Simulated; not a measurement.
# Ti4Mg2Pb2, r2SCAN: a self-consistent calculation at fixed positions

Program: an electronic-structure code (development build), plane waves with its own PAW datasets. The cell is a known structure type with other elements put in, at an estimated volume. It was generated, and needn't be a real material.

## Input

Lengths are in Å, energies in eV and positions fractional. Keys for the starting density, mixing and convergence are left out.

```yaml
crystal:
  lattice:
    - [4.77093, 0.0, 0.0]
    - [-2.385465, 4.131747, 0.0]
    - [0.0, 0.0, 9.496112]
  atoms:
    - { symbol: Ti, position: [0.3333, 0.6667, 0.5808] }
    - { symbol: Ti, position: [0.6666, 0.3333, 0.0808] }
    - { symbol: Ti, position: [0.3333, 0.6667, 0.9192] }
    - { symbol: Ti, position: [0.6667, 0.3334, 0.4192] }
    - { symbol: Mg, position: [0.0, 0.0, 0.25] }
    - { symbol: Mg, position: [0.0, 0.0, 0.75] }
    - { symbol: Pb, position: [0.3333, 0.6667, 0.25] }
    - { symbol: Pb, position: [0.6666, 0.3333, 0.75] }
kpoints:
  mp_grid: { grid: [4, 4, 2], shift: [0.0, 0.0, 0.0] }
magnetization:
  spin_polarized: false
scf:
  occupations: { method: fermi_dirac, width: 0.0307 }
  lower_state_search: "off"
hamiltonian:
  pseudopotentials: { kind: paw }
  xc: r2scan
basis:
  ecutwfc: 500
```

## Result

- Free energy: -37708.6057 eV per cell, -4713.5757 eV per atom (its zero depends on the PAW datasets)
- Energy extrapolated to zero smearing: -37708.5905 eV per cell
- Valence electrons: 96
- k-points at the start of the run: 20
- Spin: not polarised

Electrons near each atom are the smooth valence density's integral over a sphere (radii in Å: Ti 1.40, Mg 1.40, Pb 1.40). The spheres may overlap, only waves up to 11 Å⁻¹ are summed, and the values aren't ionic charges.

| Atom | Electrons |
|---|---|
| Ti 1 | 10.54 |
| Ti 2 | 10.54 |
| Ti 3 | 10.54 |
| Ti 4 | 10.54 |
| Mg 5 | 9.01 |
| Mg 6 | 9.01 |
| Pb 7 | 12.26 |
| Pb 8 | 12.26 |

Long-wave Fourier components of the smooth valence density, as its integral over the cell times exp(-iG·r), in electrons:

| h k l | d, Å | Re | Im |
|---|---|---|---|
| 0 0 2 | 4.748 | -17.9 | 0.00 |
| 0 1 0 | 4.132 | -11.6 | 0.00 |
| 1 0 0 | 4.132 | -11.6 | -0.01 |
| 1 -1 0 | 4.132 | -11.6 | -0.01 |
| 0 1 1 | 3.789 | 1.70 | 0.00 |
| 0 1 -1 | 3.789 | -1.69 | 0.00 |
| 1 0 1 | 3.789 | -1.70 | -0.01 |
| 1 0 -1 | 3.789 | 1.69 | 0.00 |
| 1 -1 1 | 3.789 | 1.69 | 0.00 |
| 1 -1 -1 | 3.789 | -1.69 | 0.00 |
| 0 1 2 | 3.117 | -14.3 | 0.00 |
| 0 1 -2 | 3.117 | -14.3 | 0.00 |
| 1 0 2 | 3.117 | -14.3 | 0.00 |
| 1 0 -2 | 3.117 | -14.3 | 0.00 |

This state isn't known to be the ground state.
